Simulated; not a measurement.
# SnCs2I6, PBE with spin-orbit coupling: a self-consistent calculation at fixed positions

Program: an electronic-structure code (development build), plane waves with its own PAW datasets. The cell is strained, with displaced atoms. It was generated, and needn't be a real material.

## Input

Lengths are in Å, energies in eV and positions fractional. Keys for the starting density, mixing and convergence are left out.

```yaml
crystal:
  lattice:
    - [0.272525, 5.611621, 5.526864]
    - [6.039111, 0.081487, 5.717903]
    - [6.143835, 5.907384, -0.023237]
  atoms:
    - { symbol: Sn, position: [0.946395, 0.984254, 0.976477] }
    - { symbol: Cs, position: [0.311611, 0.237682, 0.211247] }
    - { symbol: Cs, position: [0.764512, 0.768377, 0.732494] }
    - { symbol: I, position: [0.774847, 0.21965, 0.27087] }
    - { symbol: I, position: [0.254547, 0.742766, 0.236304] }
    - { symbol: I, position: [0.260165, 0.779228, 0.762723] }
    - { symbol: I, position: [0.730552, 0.328267, 0.737693] }
    - { symbol: I, position: [0.26812, 0.223888, 0.718232] }
    - { symbol: I, position: [0.720039, 0.738799, 0.24874] }
kpoints:
  mp_grid: { grid: [3, 3, 3], shift: [0.0, 0.0, 0.5] }
magnetization:
  noncollinear: true
  spin_orbit: true
scf:
  occupations: { method: fermi_dirac }
hamiltonian:
  pseudopotentials: { kind: paw_fr }
  xc: pbe
basis:
  ecutwfc: 420
```

## Result

- Free energy: -62478.6464 eV per cell, -6942.0718 eV per atom (its zero depends on the PAW datasets)
- Energy extrapolated to zero smearing: -62478.5941 eV per cell
- Valence electrons: 134
- k-points at the start of the run: 14
- Spin: spinor wavefunctions, with every site's spin moment under 0.01 μB

Electrons near each atom are the smooth valence density's integral over a sphere (radii in Å: Sn 1.40, Cs 1.40, I 1.40). The spheres may overlap, only waves up to 11 Å⁻¹ are summed, and the values aren't ionic charges.

| Atom | Electrons |
|---|---|
| Sn 1 | 12.21 |
| Cs 2 | 6.68 |
| Cs 3 | 6.68 |
| I 4 | 15.06 |
| I 5 | 15.07 |
| I 6 | 15.18 |
| I 7 | 15.11 |
| I 8 | 15.08 |
| I 9 | 15.12 |

Long-wave Fourier components of the smooth valence density, as its integral over the cell times exp(-iG·r), in electrons:

| h k l | d, Å | Re | Im |
|---|---|---|---|
| 0 0 1 | 6.815 | 9.46 | 1.67 |
| 1 1 1 | 6.769 | 19.1 | 4.96 |
| 0 1 0 | 6.661 | 12.6 | 2.98 |
| 1 0 0 | 6.366 | 4.02 | 3.81 |
| 0 1 1 | 5.944 | 26.2 | 6.18 |
| 1 0 1 | 5.707 | 25.8 | 0.36 |
| 1 1 0 | 5.629 | 26.2 | -4.26 |
| 1 1 2 | 4.258 | -8.12 | 25.1 |
| 1 2 1 | 4.151 | -8.34 | -5.96 |
| 0 1 -1 | 4.088 | -4.71 | 7.36 |
| 1 0 -1 | 4.026 | -6.30 | -0.94 |
| 1 -1 0 | 3.988 | -4.08 | -5.11 |
| 2 1 1 | 3.931 | -9.88 | -8.67 |
| 1 2 2 | 3.637 | 14.8 | 7.97 |

This state isn't known to be the ground state.
